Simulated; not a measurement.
# Mg2Ge2O6, r2SCAN: a self-consistent calculation at fixed positions

Program: an electronic-structure code (development build), plane waves with its own PAW datasets. The cell is strained, with displaced atoms. It was generated, and needn't be a real material.

## Input

Lengths are in Å, energies in eV and positions fractional. Keys for the starting density, mixing and convergence are left out.

```yaml
crystal:
  lattice:
    - [2.489078, 4.338781, -0.009186]
    - [-2.518311, 4.355659, -0.023338]
    - [-2.495437, 1.440087, 4.666777]
  atoms:
    - { symbol: Mg, position: [0.392614, 0.26171, 0.085712] }
    - { symbol: Mg, position: [0.675762, 0.700083, 0.944095] }
    - { symbol: Ge, position: [0.173545, 0.712742, 0.485896] }
    - { symbol: Ge, position: [0.824171, 0.289899, 0.532087] }
    - { symbol: O, position: [0.563018, 0.194283, 0.714262] }
    - { symbol: O, position: [0.139862, 0.92009, 0.764199] }
    - { symbol: O, position: [0.904558, 0.501828, 0.719276] }
    - { symbol: O, position: [0.41886, 0.778917, 0.277451] }
    - { symbol: O, position: [0.75975, 0.202901, 0.252198] }
    - { symbol: O, position: [0.05231, 0.47871, 0.275708] }
kpoints:
  mp_grid: { grid: [4, 5, 4], shift: [0.5, 0.5, 0.5] }
magnetization:
  spin_polarized: false
scf:
  occupations: { method: fermi_dirac }
  lower_state_search: "off"
hamiltonian:
  pseudopotentials: { kind: paw }
  xc: r2scan
basis:
  ecutwfc: 500
```

## Result

- Free energy: -15873.3856 eV per cell, -1587.3386 eV per atom (its zero depends on the PAW datasets)
- Energy extrapolated to zero smearing: -15873.3856 eV per cell
- Valence electrons: 84
- k-points at the start of the run: 40
- Spin: not polarised

Electrons near each atom are the smooth valence density's integral over a sphere (radii in Å: Mg 1.40, Ge 1.40, O 0.95). The spheres may overlap, only waves up to 11 Å⁻¹ are summed, and the values aren't ionic charges.

| Atom | Electrons |
|---|---|
| Mg 1 | 9.51 |
| Mg 2 | 9.76 |
| Ge 3 | 13.67 |
| Ge 4 | 15.59 |
| O 5 | 5.85 |
| O 6 | 5.92 |
| O 7 | 5.73 |
| O 8 | 5.87 |
| O 9 | 5.87 |
| O 10 | 5.75 |

Long-wave Fourier components of the smooth valence density, as the integral over the cell of the density times exp(-iG·r), in electrons:

| h k l | d, Å | Re | Im |
|---|---|---|---|
| 0 0 1 | 4.679 | -11.4 | -0.26 |
| 1 1 0 | 4.161 | 8.60 | -1.41 |
| 0 1 1 | 4.146 | 2.01 | 3.78 |
| 1 0 0 | 4.136 | 3.88 | 4.19 |
| 0 1 0 | 3.713 | -9.52 | -3.14 |
| 1 1 1 | 3.683 | -18.5 | 0.54 |
| 1 0 -1 | 3.681 | -9.81 | -2.73 |
| 1 1 -1 | 2.741 | -23.7 | -0.18 |
| 1 0 1 | 2.727 | -21.4 | 5.43 |
| 0 1 2 | 2.720 | -23.2 | 4.71 |
| 1 2 1 | 2.516 | 19.0 | -1.43 |
| 1 -1 -1 | 2.504 | 16.9 | -6.71 |
| 2 1 0 | 2.501 | 19.3 | -6.39 |
| 0 1 -1 | 2.368 | 4.74 | -1.62 |

This state isn't known to be the ground state.
